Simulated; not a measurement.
# I5PdRb2, LDA: a self-consistent calculation at fixed positions

Program: an electronic-structure code (development build), plane waves with its own PAW datasets. The cell is a crystal's, with a point defect. It was generated, and needn't be a real material.

## Input

Lengths are in Å, energies in eV and positions fractional. Keys for the starting density, mixing and convergence are left out.

```yaml
crystal:
  lattice:
    - [0.0317, 5.333097, 5.722533]
    - [5.605507, -0.022323, 5.776556]
    - [5.574257, 5.355871, 0.008926]
  atoms:
    - { symbol: I, position: [0.71277, 0.274511, 0.27293] }
    - { symbol: I, position: [0.211566, 0.79374, 0.249768] }
    - { symbol: I, position: [0.239836, 0.758857, 0.775588] }
    - { symbol: I, position: [0.76657, 0.278823, 0.743507] }
    - { symbol: I, position: [0.246985, 0.264294, 0.753668] }
    - { symbol: Pd, position: [0.998353, 0.008929, 0.995] }
    - { symbol: Rb, position: [0.262178, 0.278509, 0.196612] }
    - { symbol: Rb, position: [0.741116, 0.738941, 0.796964] }
kpoints:
  mp_grid: { grid: [3, 3, 3], shift: [0.5, 0.0, 0.0] }
magnetization:
  spin_polarized: false
scf:
  occupations: { method: fermi_dirac }
  lower_state_search: "off"
hamiltonian:
  pseudopotentials: { kind: paw }
  xc: lda
total_charge: -2
basis:
  ecutwfc: 420
```

## Result

- Free energy: -49960.7486 eV per cell, -6245.0936 eV per atom (its zero depends on the PAW datasets)
- Energy extrapolated to zero smearing: -49960.7042 eV per cell
- Valence electrons: 123
- k-points at the start of the run: 14
- Spin: not polarised

Electrons near each atom are the smooth valence density's integral over a sphere (radii in Å: I 1.40, Pd 1.40, Rb 1.40). The spheres may overlap, only waves up to 11 Å⁻¹ are summed, and the values aren't ionic charges.

| Atom | Electrons |
|---|---|
| I 1 | 15.16 |
| I 2 | 15.23 |
| I 3 | 15.21 |
| I 4 | 15.21 |
| I 5 | 15.20 |
| Pd 6 | 17.45 |
| Rb 7 | 7.45 |
| Rb 8 | 7.45 |

Long-wave Fourier components of the smooth valence density, as its integral over the cell times exp(-iG·r), in electrons:

| h k l | d, Å | Re | Im |
|---|---|---|---|
| 0 1 0 | 6.450 | 12.9 | -16.1 |
| 1 1 1 | 6.416 | 17.5 | -15.8 |
| 0 0 1 | 6.405 | 20.7 | 15.7 |
| 1 0 0 | 6.370 | 18.2 | -14.9 |
| 1 1 0 | 5.745 | 45.6 | -2.03 |
| 0 1 1 | 5.574 | 17.1 | -0.17 |
| 1 0 1 | 5.356 | 17.3 | -2.17 |
| 1 2 1 | 4.023 | 11.5 | -3.34 |
| 1 0 -1 | 3.978 | 12.3 | -7.29 |
| 0 1 -1 | 3.933 | 11.9 | 6.18 |
| 2 1 1 | 3.901 | 13.0 | 3.01 |
| 1 1 2 | 3.862 | -12.1 | 7.66 |
| 1 -1 0 | 3.861 | -9.64 | -10.4 |
| 1 2 0 | 3.450 | 15.6 | 10.3 |

This state isn't known to be the ground state.
